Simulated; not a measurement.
# Bi4O8Cl4Sr4, PBE: a self-consistent calculation at fixed positions

Program: an electronic-structure code (development build), plane waves with its own PAW datasets. The cell is a slab in vacuum. It was generated, and needn't be a real material.

## Input

Lengths are in Å, energies in eV and positions fractional. Keys for the starting density, mixing and convergence are left out.

```yaml
crystal:
  lattice:
    - [5.68791, 0.0, 0.0]
    - [0.013967, -7.049295, 0.0]
    - [0.0, 0.0, 23.95835251]
  atoms:
    - { symbol: Bi, position: [0.759473, 0.024929, 0.40415781] }
    - { symbol: Bi, position: [0.761723, 0.357826, 0.62704941] }
    - { symbol: Bi, position: [0.258869, 0.321237, 0.37423195] }
    - { symbol: Bi, position: [0.288061, 0.632826, 0.59228718] }
    - { symbol: O, position: [0.990922, 0.2549, 0.43906322] }
    - { symbol: O, position: [0.020986, 0.584491, 0.65947675] }
    - { symbol: O, position: [0.505651, 0.099578, 0.33088023] }
    - { symbol: O, position: [0.516451, 0.405585, 0.55148466] }
    - { symbol: O, position: [0.987371, 0.094263, 0.33694843] }
    - { symbol: O, position: [0.020916, 0.417504, 0.55162964] }
    - { symbol: O, position: [0.480949, 0.227769, 0.43906232] }
    - { symbol: O, position: [0.519255, 0.585229, 0.65992968] }
    - { symbol: Cl, position: [0.749497, 0.596998, 0.32914775] }
    - { symbol: Cl, position: [0.760104, 0.923862, 0.54777477] }
    - { symbol: Cl, position: [0.259547, 0.759899, 0.44448938] }
    - { symbol: Cl, position: [0.268099, 0.077747, 0.66241225] }
    - { symbol: Sr, position: [0.740168, 0.521115, 0.47222263] }
    - { symbol: Sr, position: [0.749447, 0.861964, 0.69546541] }
    - { symbol: Sr, position: [0.252748, 0.825155, 0.30453459] }
    - { symbol: Sr, position: [0.263226, 0.146695, 0.51782459] }
kpoints:
  mp_grid: { grid: [3, 3, 1], shift: [0.5, 0.0, 0.0] }
magnetization:
  spin_polarized: false
scf:
  occupations: { method: fermi_dirac }
hamiltonian:
  pseudopotentials: { kind: paw }
  xc: pbe
basis:
  ecutwfc: 420
```

## Result

- Free energy: -72635.5145 eV per cell, -3631.7757 eV per atom (its zero depends on the PAW datasets)
- Energy extrapolated to zero smearing: -72635.5137 eV per cell
- Valence electrons: 176
- k-points at the start of the run: 5
- Spin: not polarised

Electrons near each atom are the smooth valence density's integral over a sphere (radii in Å: Bi 1.40, O 0.95, Cl 1.28, Sr 1.40). The spheres may overlap, only waves up to 11 Å⁻¹ are summed, and the values aren't ionic charges.

| Atom | Electrons |
|---|---|
| Bi 1 | 12.76 |
| Bi 2 | 12.65 |
| Bi 3 | 12.76 |
| Bi 4 | 12.76 |
| O 5 | 5.65 |
| O 6 | 5.56 |
| O 7 | 5.54 |
| O 8 | 5.63 |
| O 9 | 5.59 |
| O 10 | 5.57 |
| O 11 | 5.69 |
| O 12 | 5.64 |
| Cl 13 | 6.17 |
| Cl 14 | 6.19 |
| Cl 15 | 6.19 |
| Cl 16 | 6.17 |
| Sr 17 | 8.03 |
| Sr 18 | 7.94 |
| Sr 19 | 7.97 |
| Sr 20 | 8.10 |

Long-wave Fourier components of the smooth valence density, as its integral over the cell times exp(-iG·r), in electrons:

| h k l | d, Å | Re | Im |
|---|---|---|---|
| 0 0 1 | 23.958 | -127 | -2.28 |
| 0 0 2 | 11.979 | 25.0 | 2.12 |
| 0 0 3 | 7.986 | 41.8 | -0.49 |
| 0 1 0 | 7.049 | -7.31 | -15.1 |
| 0 1 1 | 6.763 | -2.30 | -2.27 |
| 0 1 -1 | 6.763 | 21.4 | 37.5 |
| 0 1 2 | 6.075 | 6.31 | 11.2 |
| 0 1 -2 | 6.075 | -27.5 | -46.0 |
| 0 0 4 | 5.990 | -38.4 | 0.20 |
| 1 0 0 | 5.688 | -3.80 | 0.40 |
| 1 0 1 | 5.534 | -5.43 | -0.54 |
| 1 0 -1 | 5.534 | 11.1 | 1.29 |
| 0 1 3 | 5.285 | -9.46 | -16.7 |
| 0 1 -3 | 5.285 | 15.9 | 27.1 |

This state isn't known to be the ground state.
